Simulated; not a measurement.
# Pb2V2O6, PBE +U: a self-consistent calculation at fixed positions

Program: an electronic-structure code (development build), plane waves with its own PAW datasets. The cell matches entry 4004042 of the Crystallography Open Database, at 1.040 times its volume per atom.

## Input

Lengths are in Å, energies in eV and positions fractional. Keys for the starting density, mixing and convergence are left out.

```yaml
crystal:
  lattice:
    - [3.85428806, 0.0, 4.73873841]
    - [0.0, 3.85428806, 0.0]
    - [3.85428806, 0.0, -4.73873841]
  atoms:
    - { symbol: Pb, position: [0.0, 0.0, 0.0] }
    - { symbol: Pb, position: [0.5, 0.0, 0.5] }
    - { symbol: V, position: [0.0334, 0.5, 0.4666], spin: 2.0 }
    - { symbol: V, position: [0.5334, 0.5, 0.9666], spin: -2.0 }
    - { symbol: O, position: [0.3551, 0.5, 0.1449] }
    - { symbol: O, position: [0.8551, 0.5, 0.6449] }
    - { symbol: O, position: [0.09445, 0.0, 0.40555] }
    - { symbol: O, position: [0.59445, 0.0, 0.90555] }
    - { symbol: O, position: [0.34445, 0.5, 0.65555] }
    - { symbol: O, position: [0.84445, 0.5, 0.15555] }
kpoints:
  mp_grid: { grid: [3, 5, 3], shift: [0.5, 0.5, 0.5] }
magnetization:
  spin_polarized: true
scf:
  occupations: { method: fermi_dirac }
hamiltonian:
  pseudopotentials: { kind: paw }
  xc: pbe
  hubbard:
    projectors: all-electron-ortho-atomic
    sites: [{ species: V, l: d, u_eff: 3.34 }]
basis:
  ecutwfc: 420
```

## Result

- Free energy: -33040.5537 eV per cell, -3304.0554 eV per atom (its zero depends on the PAW datasets)
- Energy extrapolated to zero smearing: -33040.5536 eV per cell
- Valence electrons: 90
- k-points at the start of the run: 12
- Spin: collinear
- Total spin moment of the cell: about 0.0 μB

Electrons near each atom are the smooth valence density's integral over a sphere (radii in Å: Pb 1.40, V 1.40, O 0.95). The spheres may overlap, only waves up to 11 Å⁻¹ are summed, and the values aren't ionic charges. The spin moments are the program's own, from other spheres that don't overlap.

| Atom | Electrons | Spin moment, μB |
|---|---|---|
| Pb 1 | 11.89 | 0.00 |
| Pb 2 | 11.89 | 0.00 |
| V 3 | 13.14 | 0.75 |
| V 4 | 13.14 | -0.75 |
| O 5 | 5.67 | 0.09 |
| O 6 | 5.67 | -0.09 |
| O 7 | 5.69 | -0.01 |
| O 8 | 5.69 | 0.01 |
| O 9 | 5.69 | 0.00 |
| O 10 | 5.69 | 0.00 |

Long-wave Fourier components of the smooth valence density, as its integral over the cell times exp(-iG·r), in electrons:

| h k l | d, Å | Re | Im |
|---|---|---|---|
| 1 0 -1 | 4.739 | -3.65 | 18.0 |
| 0 1 0 | 3.854 | -10.5 | 0.00 |
| 1 0 1 | 3.854 | -10.5 | 0.00 |
| 0 0 2 | 2.990 | 27.6 | -2.02 |
| 1 1 -1 | 2.990 | 27.6 | 2.02 |
| 1 -1 -1 | 2.990 | 27.6 | 2.02 |
| 2 0 0 | 2.990 | 27.6 | 2.02 |
| 1 1 1 | 2.725 | 20.1 | 0.00 |
| 1 -1 1 | 2.725 | 20.1 | 0.00 |
| 2 0 -2 | 2.369 | 3.13 | -24.2 |
| 0 1 2 | 2.362 | 6.20 | 15.6 |
| 0 1 -2 | 2.362 | 6.20 | -15.6 |
| 2 1 0 | 2.362 | 6.20 | -15.6 |
| 2 -1 0 | 2.362 | 6.20 | -15.6 |

This state isn't known to be the ground state.
